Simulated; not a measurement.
# Tb4Ir4Si4, PBE: a self-consistent calculation at fixed positions

Program: an electronic-structure code (development build), plane waves with its own PAW datasets. The cell is a slab in vacuum. It was generated, and needn't be a real material.

## Input

Lengths are in Å, energies in eV and positions fractional. Keys for the starting density, mixing and convergence are left out.

```yaml
crystal:
  lattice:
    - [7.422615, 0.0, 0.0]
    - [0.091047, 6.862995, 0.0]
    - [0.0, 0.0, 11.933316]
  atoms:
    - { symbol: Tb, position: [0.656122, 0.007547, 0.231982] }
    - { symbol: Tb, position: [0.180308, 0.464326, 0.076366] }
    - { symbol: Tb, position: [0.774659, 0.508061, 0.265764] }
    - { symbol: Tb, position: [0.313122, 0.996496, 0.091526] }
    - { symbol: Ir, position: [0.034739, 0.167267, 0.263172] }
    - { symbol: Ir, position: [0.562746, 0.321983, 0.100281] }
    - { symbol: Ir, position: [0.430014, 0.657363, 0.247812] }
    - { symbol: Ir, position: [0.912121, 0.831444, 0.085545] }
    - { symbol: Si, position: [0.318542, 0.276804, 0.255303] }
    - { symbol: Si, position: [0.829874, 0.213865, 0.08495] }
    - { symbol: Si, position: [0.164383, 0.775784, 0.246461] }
    - { symbol: Si, position: [0.67303, 0.708889, 0.08861] }
kpoints:
  mp_grid: { grid: [3, 3, 1], shift: [0.0, 0.0, 0.0] }
magnetization:
  spin_polarized: false
scf:
  occupations: { method: fermi_dirac }
  lower_state_search: "off"
hamiltonian:
  pseudopotentials: { kind: paw }
  xc: pbe
basis:
  ecutwfc: 420
```

## Result

- Free energy: -90036.5307 eV per cell, -7503.0442 eV per atom (its zero depends on the PAW datasets)
- Energy extrapolated to zero smearing: -90034.9171 eV per cell
- Valence electrons: 160
- k-points at the start of the run: 5
- Spin: not polarised

Electrons near each atom are the smooth valence density's integral over a sphere (radii in Å: Tb 1.40, Ir 1.40, Si 1.40). The spheres may overlap, only waves up to 11 Å⁻¹ are summed, and the values aren't ionic charges.

| Atom | Electrons |
|---|---|
| Tb 1 | 17.17 |
| Tb 2 | 16.94 |
| Tb 3 | 17.04 |
| Tb 4 | 17.05 |
| Ir 5 | 15.95 |
| Ir 6 | 16.23 |
| Ir 7 | 16.16 |
| Ir 8 | 16.21 |
| Si 9 | 3.60 |
| Si 10 | 3.83 |
| Si 11 | 3.71 |
| Si 12 | 4.33 |

Long-wave Fourier components of the smooth valence density, as the integral over the cell of the density times exp(-iG·r), in electrons:

| h k l | d, Å | Re | Im |
|---|---|---|---|
| 0 0 1 | 11.933 | 64.3 | -117 |
| 1 0 0 | 7.422 | -5.92 | 4.03 |
| 0 1 0 | 6.863 | 0.42 | -4.30 |
| 1 0 1 | 6.302 | 7.73 | -2.24 |
| 1 0 -1 | 6.302 | -11.6 | -16.6 |
| 0 0 2 | 5.967 | -37.0 | -59.3 |
| 0 1 1 | 5.949 | 0.21 | -1.96 |
| 0 1 -1 | 5.949 | 6.37 | -0.88 |
| 1 1 0 | 5.073 | 0.56 | -1.51 |
| 1 -1 0 | 5.006 | 5.17 | 1.49 |
| 1 1 1 | 4.668 | -16.1 | 16.1 |
| 1 1 -1 | 4.668 | 5.44 | 23.3 |
| 1 0 2 | 4.650 | -0.68 | -13.7 |
| 1 0 -2 | 4.650 | 16.4 | -26.9 |

This state isn't known to be the ground state. Spin polarisation was switched off, and a magnetic state may lie much lower.
